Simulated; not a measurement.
# Ru4Ge4Pr4, r2SCAN: a self-consistent calculation at fixed positions

Program: an electronic-structure code (development build), plane waves with its own PAW datasets. The cell is a known structure type with other elements put in, then strained and with its atoms displaced. It was generated, and needn't be a real material.

## Input

Lengths are in Å, energies in eV and positions fractional. Keys for the starting density, mixing and convergence are left out.

```yaml
crystal:
  lattice:
    - [7.314852, -0.092739, 0.09377]
    - [-0.057484, 4.411081, 0.023187]
    - [0.099692, 0.039771, 7.554772]
  atoms:
    - { symbol: Ru, position: [0.147522, 0.23751, 0.562547] }
    - { symbol: Ru, position: [0.33032, 0.767588, 0.058459] }
    - { symbol: Ru, position: [0.66093, 0.25888, 0.9563] }
    - { symbol: Ru, position: [0.833544, 0.709669, 0.448861] }
    - { symbol: Ge, position: [0.806711, 0.223971, 0.616735] }
    - { symbol: Ge, position: [0.705865, 0.748111, 0.10914] }
    - { symbol: Ge, position: [0.286622, 0.27596, 0.884906] }
    - { symbol: Ge, position: [0.214055, 0.717269, 0.398821] }
    - { symbol: Pr, position: [0.490479, 0.213542, 0.325088] }
    - { symbol: Pr, position: [0.997768, 0.735391, 0.830245] }
    - { symbol: Pr, position: [0.975596, 0.250418, 0.180783] }
    - { symbol: Pr, position: [0.50923, 0.774846, 0.706117] }
kpoints:
  mp_grid: { grid: [3, 4, 3], shift: [0.0, 0.5, 0.0] }
magnetization:
  spin_polarized: false
scf:
  occupations: { method: gaussian, width: 0.1763 }
  lower_state_search: standard
hamiltonian:
  pseudopotentials: { kind: paw }
  xc: r2scan
basis:
  ecutwfc: 500
```

## Result

- Free energy: -68571.5753 eV per cell, -5714.2979 eV per atom (its zero depends on the PAW datasets)
- Energy extrapolated to zero smearing: -68571.2969 eV per cell
- Valence electrons: 172
- k-points at the start of the run: 18
- Spin: not polarised

Electrons near each atom are the smooth valence density's integral over a sphere (radii in Å: Ru 1.40, Ge 1.40, Pr 1.40). The spheres may overlap, only waves up to 11 Å⁻¹ are summed, and the values aren't ionic charges.

| Atom | Electrons |
|---|---|
| Ru 1 | 15.16 |
| Ru 2 | 15.11 |
| Ru 3 | 15.15 |
| Ru 4 | 15.08 |
| Ge 5 | 13.22 |
| Ge 6 | 13.23 |
| Ge 7 | 13.14 |
| Ge 8 | 13.11 |
| Pr 9 | 10.47 |
| Pr 10 | 10.49 |
| Pr 11 | 10.46 |
| Pr 12 | 10.45 |

Long-wave Fourier components of the smooth valence density, as its integral over the cell times exp(-iG·r), in electrons:

| h k l | d, Å | Re | Im |
|---|---|---|---|
| 0 0 1 | 7.553 | 2.03 | 1.50 |
| 1 0 0 | 7.311 | 2.12 | 1.74 |
| 1 0 1 | 5.323 | -20.2 | 2.92 |
| 1 0 -1 | 5.186 | -22.6 | -1.08 |
| 0 1 0 | 4.410 | -1.55 | -0.24 |
| 0 1 1 | 3.827 | 16.4 | 2.23 |
| 1 -1 0 | 3.820 | -4.86 | 3.17 |
| 0 1 -1 | 3.790 | -16.1 | 0.04 |
| 0 0 2 | 3.776 | 24.4 | -0.54 |
| 1 1 0 | 3.733 | -3.48 | -2.22 |
| 2 0 0 | 3.656 | -28.6 | 2.17 |
| 1 -1 1 | 3.415 | -6.30 | 2.11 |
| 1 -1 -1 | 3.403 | 0.33 | -5.40 |
| 1 0 2 | 3.392 | 19.8 | -2.97 |

This state isn't known to be the ground state.
